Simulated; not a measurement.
# LiVF6, HSE06: a self-consistent calculation at fixed positions

Program: an electronic-structure code (development build), plane waves with its own PAW datasets. The cell is a crystal's, with a point defect. It was generated, and needn't be a real material. It carries a charge of -1 e.

## Input

Lengths are in Å, energies in eV and positions fractional. Keys for the starting density, mixing and convergence are left out.

```yaml
crystal:
  lattice:
    - [2.492615, 4.409473, 0.119273]
    - [-2.507962, 4.418334, 0.035708]
    - [0.080348, -2.862046, 4.366773]
  atoms:
    - { symbol: Li, position: [0.525804, 0.469114, 0.499753] }
    - { symbol: V, position: [0.016718, 0.976661, 0.982916] }
    - { symbol: F, position: [0.248996, 0.881371, 0.747069] }
    - { symbol: F, position: [0.635939, 0.236508, 0.802737] }
    - { symbol: F, position: [0.925625, 0.632484, 0.775823] }
    - { symbol: F, position: [0.793489, 0.118017, 0.257003] }
    - { symbol: F, position: [0.387963, 0.74332, 0.272094] }
    - { symbol: F, position: [0.129663, 0.36371, 0.238706] }
kpoints:
  mp_grid: { grid: [3, 3, 2], shift: [0, 0, 0] }
magnetization:
  spin_polarized: false
scf:
  occupations: { method: fermi_dirac }
hamiltonian:
  pseudopotentials: { kind: paw }
  xc: hse06
total_charge: -1
basis:
  ecutwfc: 420
```

## Result

The hybrid ran on the mesh above. Its free energy and density were then corrected to a 4×5×4 mesh, by adding the change that a PBE run showed between the two meshes.

- Free energy: -7966.4551 eV per cell, -995.8069 eV per atom (its zero depends on the PAW datasets)
- Valence electrons: 59
- k-points at the start of the run: 10
- Spin: not polarised

Electrons near each atom are the smooth valence density's integral over a sphere (radii in Å: Li 1.40, V 1.40, F 0.96). The spheres may overlap, only waves up to 11 Å⁻¹ are summed, and the values aren't ionic charges.

| Atom | Electrons |
|---|---|
| Li 1 | 3.58 |
| V 2 | 13.82 |
| F 3 | 6.78 |
| F 4 | 6.78 |
| F 5 | 6.80 |
| F 6 | 6.79 |
| F 7 | 6.75 |
| F 8 | 6.75 |

Long-wave Fourier components of the smooth valence density, as the integral over the cell of the density times exp(-iG·r), in electrons:

| h k l | d, Å | Re | Im |
|---|---|---|---|
| 0 0 1 | 4.415 | 9.93 | 0.50 |
| 1 0 0 | 4.184 | 10.2 | -2.03 |
| 1 1 -1 | 4.141 | 10.0 | 2.34 |
| 0 1 0 | 4.125 | 8.60 | 0.90 |
| 1 1 0 | 3.734 | 17.0 | 1.02 |
| 0 1 -1 | 3.660 | 15.3 | -2.28 |
| 1 0 -1 | 3.554 | 14.5 | -0.61 |
| 1 0 1 | 2.694 | 6.60 | 1.84 |
| 0 1 1 | 2.621 | 3.38 | 0.87 |
| 1 1 -2 | 2.604 | 6.67 | -3.56 |
| 1 2 -1 | 2.540 | -4.69 | 0.13 |
| 2 1 -1 | 2.530 | -5.68 | 1.94 |
| 1 -1 0 | 2.499 | -4.96 | -0.40 |
| 1 1 1 | 2.308 | 1.71 | 2.22 |

This state isn't known to be the ground state.
